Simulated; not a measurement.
# NiSbHo, PBE: a self-consistent calculation at fixed positions

Program: an electronic-structure code (development build), plane waves with its own PAW datasets. The cell matches entry 1537832 of the Crystallography Open Database, at 1.030 times its volume per atom.

## Input

Lengths are in Å, energies in eV and positions fractional. Keys for the starting density, mixing and convergence are left out.

```yaml
crystal:
  lattice:
    - [0.0, 3.17573672, 3.17573672]
    - [3.17573672, 0.0, 3.17573672]
    - [3.17573672, 3.17573672, 0.0]
  atoms:
    - { symbol: Ni, position: [0.25, 0.25, 0.25], spin: 2, spin_axis: [0.70711, 0.70711, 0.0] }
    - { symbol: Sb, position: [0.0, 0.0, 0.0] }
    - { symbol: Ho, position: [0.5, 0.5, 0.5], spin: -4, spin_axis: [0.70711, 0.70711, 0.0] }
kpoints:
  mp_grid: { grid: [5, 5, 5], shift: [0.0, 0.0, 0.0] }
magnetization:
  noncollinear: true
  spin_orbit: false
scf:
  occupations: { method: fermi_dirac }
hamiltonian:
  pseudopotentials: { kind: paw }
  xc: pbe
basis:
  ecutwfc: 420
```

## Result

- Free energy: -23645.8799 eV per cell, -7881.9600 eV per atom (its zero depends on the PAW datasets)
- Energy extrapolated to zero smearing: -23645.7911 eV per cell
- Valence electrons: 54
- k-points at the start of the run: 10
- Spin: spinor wavefunctions
- Total spin moment of the cell: about (-2.7, -2.7, 0.0) μB

Electrons near each atom are the smooth valence density's integral over a sphere (radii in Å: Ni 1.38, Sb 1.40, Ho 1.40). The spheres may overlap, only waves up to 11 Å⁻¹ are summed, and the values aren't ionic charges. The spin moments are the program's own, under a smooth weight round each atom that overlaps its neighbours', so an atom can show some of a neighbour's spin and they needn't add up to the total.

| Atom | Electrons | Spin moment (x, y, z), μB |
|---|---|---|
| Ni 1 | 17.77 | -0.05, -0.05, 0.00 |
| Sb 2 | 13.26 | 0.00, 0.00, 0.00 |
| Ho 3 | 18.99 | -2.51, -2.51, 0.00 |

Long-wave Fourier components of the smooth valence density, as its integral over the cell times exp(-iG·r), in electrons:

| h k l | d, Å | Re | Im |
|---|---|---|---|
| 1 1 1 | 3.667 | -4.92 | 14.9 |
| 0 0 1 | 3.667 | -4.92 | -14.9 |
| 0 1 0 | 3.667 | -4.92 | -14.9 |
| 1 0 0 | 3.667 | -4.92 | -14.9 |
| 0 1 1 | 3.176 | 9.30 | 0.00 |
| 1 0 1 | 3.176 | 9.30 | 0.00 |
| 1 1 0 | 3.176 | 9.30 | 0.00 |
| 1 1 2 | 2.246 | 28.7 | 0.00 |
| 1 2 1 | 2.246 | 28.7 | 0.00 |
| 1 -1 0 | 2.246 | 28.7 | 0.00 |
| 2 1 1 | 2.246 | 28.7 | 0.00 |
| 0 1 -1 | 2.246 | 28.7 | 0.00 |
| 1 0 -1 | 2.246 | 28.7 | 0.00 |
| 0 1 2 | 1.915 | -3.34 | 10.0 |

A later search on this cell and these settings reached a state 19 meV per atom lower, so the state above isn't the ground state. An open f shell has many self-consistent states, and a run often ends in a higher one.
